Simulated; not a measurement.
# Al2S2O4Cl6I, r2SCAN: a self-consistent calculation at fixed positions

Program: an electronic-structure code (development build), plane waves with its own PAW datasets. The cell is a crystal's, with a point defect. It was generated, and needn't be a real material.

## Input

Lengths are in Å, energies in eV and positions fractional. Keys for the starting density, mixing and convergence are left out.

```yaml
crystal:
  lattice:
    - [6.402476, -0.047496, 0.056614]
    - [-2.560952, 7.206424, 0.025913]
    - [-2.234512, -1.36856, 7.686478]
  atoms:
    - { symbol: Al, position: [0.290539, 0.801635, 0.164742] }
    - { symbol: Al, position: [0.70336, 0.180273, 0.834179] }
    - { symbol: S, position: [0.387307, 0.764618, 0.774435] }
    - { symbol: S, position: [0.595327, 0.233768, 0.210349] }
    - { symbol: O, position: [0.370132, 0.756954, 0.966179] }
    - { symbol: O, position: [0.610828, 0.216821, 0.035582] }
    - { symbol: O, position: [0.577785, 0.91854, 0.760476] }
    - { symbol: O, position: [0.444955, 0.061738, 0.233075] }
    - { symbol: Cl, position: [0.438823, 0.658609, 0.35728] }
    - { symbol: Cl, position: [0.542862, 0.342176, 0.657672] }
    - { symbol: Cl, position: [0.923295, 0.713447, 0.093921] }
    - { symbol: Cl, position: [0.101749, 0.290523, 0.916465] }
    - { symbol: Cl, position: [0.07695, 0.790393, 0.631092] }
    - { symbol: Cl, position: [0.926887, 0.198518, 0.362226] }
    - { symbol: I, position: [0.229787, 0.022844, 0.933065] }
kpoints:
  mp_grid: { grid: [3, 3, 3], shift: [0.5, 0.5, 0.5] }
magnetization:
  spin_polarized: false
scf:
  occupations: { method: fermi_dirac }
  lower_state_search: "off"
hamiltonian:
  pseudopotentials: { kind: paw }
  xc: r2scan
basis:
  ecutwfc: 500
```

## Result

- Free energy: -19195.6979 eV per cell, -1279.7132 eV per atom (its zero depends on the PAW datasets)
- Energy extrapolated to zero smearing: -19195.5976 eV per cell
- Valence electrons: 101
- k-points at the start of the run: 14
- Spin: not polarised

Electrons near each atom are the smooth valence density's integral over a sphere (radii in Å: Al 1.40, S 1.32, O 0.95, Cl 1.28, I 1.40). The spheres may overlap, only waves up to 11 Å⁻¹ are summed, and the values aren't ionic charges.

| Atom | Electrons |
|---|---|
| Al 1 | 3.06 |
| Al 2 | 2.53 |
| S 3 | 7.53 |
| S 4 | 8.17 |
| O 5 | 5.88 |
| O 6 | 6.10 |
| O 7 | 6.08 |
| O 8 | 6.18 |
| Cl 9 | 6.25 |
| Cl 10 | 6.21 |
| Cl 11 | 6.30 |
| Cl 12 | 6.29 |
| Cl 13 | 6.28 |
| Cl 14 | 6.16 |
| I 15 | 15.47 |

Long-wave Fourier components of the smooth valence density, as its integral over the cell times exp(-iG·r), in electrons:

| h k l | d, Å | Re | Im |
|---|---|---|---|
| 0 0 1 | 7.715 | 25.4 | 6.06 |
| 0 1 0 | 7.082 | 22.7 | -1.08 |
| 1 0 0 | 5.728 | -15.0 | -16.0 |
| 0 1 -1 | 5.725 | 22.0 | -7.68 |
| 1 -1 0 | 5.587 | -16.5 | -12.8 |
| 1 0 -1 | 5.470 | -10.6 | -13.4 |
| 1 -1 -1 | 4.926 | -5.97 | -15.7 |
| 0 1 1 | 4.824 | 7.75 | 2.03 |
| 1 -1 1 | 4.208 | -4.11 | -9.22 |
| 1 0 1 | 4.044 | 7.22 | -11.6 |
| 1 1 -1 | 3.907 | -13.5 | -9.79 |
| 0 0 2 | 3.858 | 0.30 | 7.91 |
| 1 1 0 | 3.813 | 7.45 | -9.73 |
| 1 0 -2 | 3.781 | -0.60 | -11.0 |

This state isn't known to be the ground state.
